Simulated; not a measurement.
# PHf, PBE: a self-consistent calculation at fixed positions

Program: an electronic-structure code (development build), plane waves with its own PAW datasets. The cell is a known structure type with other elements put in, at an estimated volume. It was generated, and needn't be a real material.

## Input

Lengths are in Å, energies in eV and positions fractional. Keys for the starting density, mixing and convergence are left out.

```yaml
crystal:
  lattice:
    - [3.303581, 0.0, 0.0]
    - [0.0, 3.303581, 0.0]
    - [0.0, 0.0, 3.303581]
  atoms:
    - { symbol: P, position: [0.5, 0.5, 0.5] }
    - { symbol: Hf, position: [0.0, 0.0, 0.0] }
kpoints:
  mp_grid: { grid: [5, 5, 5], shift: [0.0, 0.0, 0.0] }
magnetization:
  spin_polarized: false
scf:
  occupations: { method: fermi_dirac }
  lower_state_search: "off"
hamiltonian:
  pseudopotentials: { kind: paw }
  xc: pbe
basis:
  ecutwfc: 420
```

## Result

- Free energy: -16478.6508 eV per cell, -8239.3254 eV per atom (its zero depends on the PAW datasets)
- Energy extrapolated to zero smearing: -16478.6233 eV per cell
- Valence electrons: 31
- k-points at the start of the run: 10
- Spin: not polarised

Electrons near each atom are the smooth valence density's integral over a sphere (radii in Å: P 1.39, Hf 1.40). The spheres may overlap, only waves up to 11 Å⁻¹ are summed, and the values aren't ionic charges.

| Atom | Electrons |
|---|---|
| P 1 | 4.63 |
| Hf 2 | 23.93 |

Long-wave Fourier components of the smooth valence density, as the integral over the cell of the density times exp(-iG·r), in electrons:

| h k l | d, Å | Re | Im |
|---|---|---|---|
| 0 0 1 | 3.304 | 16.2 | 0.00 |
| 0 1 0 | 3.304 | 16.2 | 0.00 |
| 1 0 0 | 3.304 | 16.2 | 0.00 |
| 0 1 1 | 2.336 | 15.1 | 0.00 |
| 0 1 -1 | 2.336 | 15.1 | 0.00 |
| 1 0 1 | 2.336 | 15.1 | 0.00 |
| 1 0 -1 | 2.336 | 15.1 | 0.00 |
| 1 1 0 | 2.336 | 15.1 | 0.00 |
| 1 -1 0 | 2.336 | 15.1 | 0.00 |
| 1 1 1 | 1.907 | 11.3 | 0.00 |
| 1 1 -1 | 1.907 | 11.3 | 0.00 |
| 1 -1 1 | 1.907 | 11.3 | 0.00 |
| 1 -1 -1 | 1.907 | 11.3 | 0.00 |
| 0 0 2 | 1.652 | 9.23 | 0.00 |

This state isn't known to be the ground state.
